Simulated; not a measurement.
# K2Pt2Br4, PBE: a self-consistent calculation at fixed positions

Program: an electronic-structure code (development build), plane waves with its own PAW datasets. The cell is a known structure type with other elements put in, at an estimated volume. It was generated, and needn't be a real material.

## Input

Lengths are in Å, energies in eV and positions fractional. Keys for the starting density, mixing and convergence are left out.

```yaml
crystal:
  lattice:
    - [0.0, 4.495221, 0.0]
    - [9.772859, -2.24761, 0.0]
    - [0.0, 0.0, -5.842795]
  atoms:
    - { symbol: K, position: [0.583, 0.166, 0.75] }
    - { symbol: K, position: [0.417, 0.834, 0.25] }
    - { symbol: Pt, position: [0.2, 0.4, 0.25] }
    - { symbol: Pt, position: [0.8, 0.6, 0.75] }
    - { symbol: Br, position: [0.929, 0.858, 0.75] }
    - { symbol: Br, position: [0.071, 0.142, 0.25] }
    - { symbol: Br, position: [0.22, 0.44, 0.75] }
    - { symbol: Br, position: [0.78, 0.56, 0.25] }
kpoints:
  mp_grid: { grid: [4, 2, 3], shift: [0.0, 0.5, 0.0] }
magnetization:
  spin_polarized: false
scf:
  occupations: { method: fermi_dirac, width: 0.0694 }
  lower_state_search: "off"
hamiltonian:
  pseudopotentials: { kind: paw }
  xc: pbe
basis:
  ecutwfc: 420
```

## Result

- Free energy: -39258.0850 eV per cell, -4907.2606 eV per atom (its zero depends on the PAW datasets)
- Energy extrapolated to zero smearing: -39258.0233 eV per cell
- Valence electrons: 82
- k-points at the start of the run: 8
- Spin: not polarised

Electrons near each atom are the smooth valence density's integral over a sphere (radii in Å: K 1.40, Pt 1.40, Br 1.40). The spheres may overlap, only waves up to 11 Å⁻¹ are summed, and the values aren't ionic charges.

| Atom | Electrons |
|---|---|
| K 1 | 7.78 |
| K 2 | 7.78 |
| Pt 3 | 16.72 |
| Pt 4 | 16.72 |
| Br 5 | 6.10 |
| Br 6 | 6.10 |
| Br 7 | 6.00 |
| Br 8 | 6.00 |

Long-wave Fourier components of the smooth valence density, as its integral over the cell times exp(-iG·r), in electrons:

| h k l | d, Å | Re | Im |
|---|---|---|---|
| 0 1 0 | 9.773 | -23.2 | 0.00 |
| 0 1 1 | 5.015 | -9.93 | 0.00 |
| 0 1 -1 | 5.015 | 9.93 | 0.00 |
| 0 2 0 | 4.886 | 7.42 | 0.00 |
| 1 0 0 | 4.381 | 7.61 | 0.00 |
| 1 -1 0 | 4.381 | 7.61 | 0.00 |
| 0 2 1 | 3.748 | 21.6 | 0.00 |
| 0 2 -1 | 3.748 | -21.6 | 0.00 |
| 1 1 0 | 3.700 | -23.0 | 0.00 |
| 1 -2 0 | 3.700 | -23.0 | 0.00 |
| 1 0 1 | 3.505 | -25.1 | 0.00 |
| 1 0 -1 | 3.505 | 25.1 | 0.00 |
| 1 -1 1 | 3.505 | 25.1 | 0.00 |
| 1 -1 -1 | 3.505 | -25.1 | 0.00 |

This state isn't known to be the ground state.
